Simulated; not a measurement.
# GeCa2Cl6, revPBE: a self-consistent calculation at fixed positions

Program: an electronic-structure code (development build), plane waves with its own PAW datasets. The cell is a known structure type with other elements put in, at an estimated volume, with no exact symmetry. It was generated, and needn't be a real material.

## Input

Lengths are in Å, energies in eV and positions fractional. Keys for the starting density, mixing and convergence are left out.

```yaml
crystal:
  lattice:
    - [-0.0296406, 4.73894473, 4.72854286]
    - [4.74908459, -0.03917816, 4.73808042]
    - [4.74240399, 4.74180369, -0.03249856]
  atoms:
    - { symbol: Ge, position: [0.002077, 0.991014, 0.006265] }
    - { symbol: Ca, position: [0.258999, 0.229796, 0.256653] }
    - { symbol: Ca, position: [0.722776, 0.757661, 0.760069] }
    - { symbol: Cl, position: [0.768056, 0.220565, 0.25859] }
    - { symbol: Cl, position: [0.223843, 0.752117, 0.265406] }
    - { symbol: Cl, position: [0.297427, 0.756603, 0.694666] }
    - { symbol: Cl, position: [0.727941, 0.26773, 0.760358] }
    - { symbol: Cl, position: [0.268328, 0.235006, 0.740846] }
    - { symbol: Cl, position: [0.778121, 0.724376, 0.206894] }
kpoints:
  mp_grid: { grid: [4, 3, 3], shift: [0.0, 0.0, 0.0] }
magnetization:
  spin_polarized: false
scf:
  occupations: { method: fermi_dirac }
  lower_state_search: "off"
hamiltonian:
  pseudopotentials: { kind: paw }
  xc: revpbe
basis:
  ecutwfc: 420
```

## Result

- Free energy: -14444.1497 eV per cell, -1604.9055 eV per atom (its zero depends on the PAW datasets)
- Energy extrapolated to zero smearing: -14444.1467 eV per cell
- Valence electrons: 76
- k-points at the start of the run: 19
- Spin: not polarised

Electrons near each atom are the smooth valence density's integral over a sphere (radii in Å: Ge 1.40, Ca 1.40, Cl 1.28). The spheres may overlap, only waves up to 11 Å⁻¹ are summed, and the values aren't ionic charges.

| Atom | Electrons |
|---|---|
| Ge 1 | 13.17 |
| Ca 2 | 8.12 |
| Ca 3 | 8.14 |
| Cl 4 | 6.30 |
| Cl 5 | 6.30 |
| Cl 6 | 6.24 |
| Cl 7 | 6.26 |
| Cl 8 | 6.27 |
| Cl 9 | 6.29 |

Long-wave Fourier components of the smooth valence density, as its integral over the cell times exp(-iG·r), in electrons:

| h k l | d, Å | Re | Im |
|---|---|---|---|
| 0 1 0 | 5.514 | 13.9 | 0.83 |
| 0 0 1 | 5.503 | 11.0 | -0.46 |
| 1 0 0 | 5.499 | 9.78 | -0.11 |
| 1 1 1 | 5.454 | 11.7 | -0.03 |
| 0 1 1 | 4.760 | 7.71 | -0.34 |
| 1 0 1 | 4.760 | 8.03 | -1.86 |
| 1 1 0 | 4.749 | 7.70 | -1.22 |
| 1 -1 0 | 3.379 | 13.9 | -2.25 |
| 0 1 -1 | 3.377 | 13.5 | 1.60 |
| 1 0 -1 | 3.370 | 14.9 | 8.75 |
| 1 2 1 | 3.354 | 14.4 | -1.68 |
| 1 1 2 | 3.353 | 13.7 | 1.39 |
| 2 1 1 | 3.347 | 13.8 | -1.73 |
| 1 -1 1 | 2.881 | 9.39 | -1.14 |

This state isn't known to be the ground state.
